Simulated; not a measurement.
# CuCrC4N4, PBE +U: a self-consistent calculation at fixed positions

Program: an electronic-structure code (development build), plane waves with its own PAW datasets. The cell is a known structure type with other elements put in, at an estimated volume. It was generated, and needn't be a real material.

## Input

Lengths are in Å, energies in eV and positions fractional. Keys for the starting density, mixing and convergence are left out.

```yaml
crystal:
  lattice:
    - [5.48410644, 0.0, 0.0]
    - [0.0, 5.48410644, 0.0]
    - [0.0, 0.0, 5.48410644]
  atoms:
    - { symbol: Cu, position: [0.5, 0.5, 0.5] }
    - { symbol: Cr, position: [0.0, 0.0, 0.0] }
    - { symbol: C, position: [0.83125, 0.16875, 0.16875] }
    - { symbol: C, position: [0.16875, 0.16875, 0.83125] }
    - { symbol: C, position: [0.16875, 0.83125, 0.16875] }
    - { symbol: C, position: [0.83125, 0.83125, 0.83125] }
    - { symbol: "N", position: [0.7101, 0.2899, 0.2899] }
    - { symbol: "N", position: [0.2899, 0.2899, 0.7101] }
    - { symbol: "N", position: [0.2899, 0.7101, 0.2899] }
    - { symbol: "N", position: [0.7101, 0.7101, 0.7101] }
kpoints:
  mp_grid: { grid: [4, 4, 4], shift: [0.0, 0.0, 0.0] }
magnetization:
  spin_polarized: true
scf:
  occupations: { method: fermi_dirac, width: 0.0268 }
hamiltonian:
  pseudopotentials: { kind: paw }
  xc: pbe
  hubbard:
    projectors: all-electron-ortho-atomic
    sites:
      - { species: Cr, l: d, u_eff: 5.24 }
      - { species: Cu, l: d, u_eff: 4.32 }
      - { species: "N", l: p, u_eff: 0.0 }
    v: [{ species: [Cr, "N"], l: [d, p], v: 0.44, r_cut: 3.304 }]
basis:
  ecutwfc: 420
```

## Result

- Free energy: -12525.7179 eV per cell, -1252.5718 eV per atom (its zero depends on the PAW datasets)
- Energy extrapolated to zero smearing: -12525.7179 eV per cell
- Valence electrons: 69
- k-points at the start of the run: 36 (the crystal's symmetry wasn't imposed)
- Spin: collinear
- Total spin moment of the cell: about 1.0 μB

Electrons near each atom are the smooth valence density's integral over a sphere (radii in Å: Cu 1.40, Cr 1.40, C 1.06, N 1.02). The spheres may overlap, only waves up to 11 Å⁻¹ are summed, and the values aren't ionic charges. The spin moments are the program's own, from other spheres that don't overlap.

| Atom | Electrons | Spin moment, μB |
|---|---|---|
| Cu 1 | 18.93 | 0.04 |
| Cr 2 | 16.65 | 0.52 |
| C 3 | 5.15 | -0.01 |
| C 4 | 5.15 | -0.01 |
| C 5 | 5.15 | -0.01 |
| C 6 | 5.15 | -0.01 |
| N 7 | 5.31 | 0.03 |
| N 8 | 5.31 | 0.03 |
| N 9 | 5.31 | 0.03 |
| N 10 | 5.31 | 0.03 |

Long-wave Fourier components of the smooth valence density, as its integral over the cell times exp(-iG·r), in electrons:

| h k l | d, Å | Re | Im |
|---|---|---|---|
| 0 0 1 | 5.484 | -3.04 | 0.00 |
| 0 1 0 | 5.484 | -3.04 | 0.00 |
| 1 0 0 | 5.484 | -3.01 | 0.00 |
| 0 1 1 | 3.878 | 30.5 | 0.00 |
| 0 1 -1 | 3.878 | 30.5 | 0.00 |
| 1 0 1 | 3.878 | 30.6 | 0.00 |
| 1 0 -1 | 3.878 | 30.6 | 0.00 |
| 1 1 0 | 3.878 | 30.6 | 0.00 |
| 1 -1 0 | 3.878 | 30.6 | 0.00 |
| 1 1 1 | 3.166 | -4.13 | -19.1 |
| 1 1 -1 | 3.166 | -4.13 | 19.1 |
| 1 -1 1 | 3.166 | -4.13 | 19.1 |
| 1 -1 -1 | 3.166 | -4.13 | -19.1 |
| 0 0 2 | 2.742 | 7.91 | 0.00 |

This state isn't known to be the ground state.
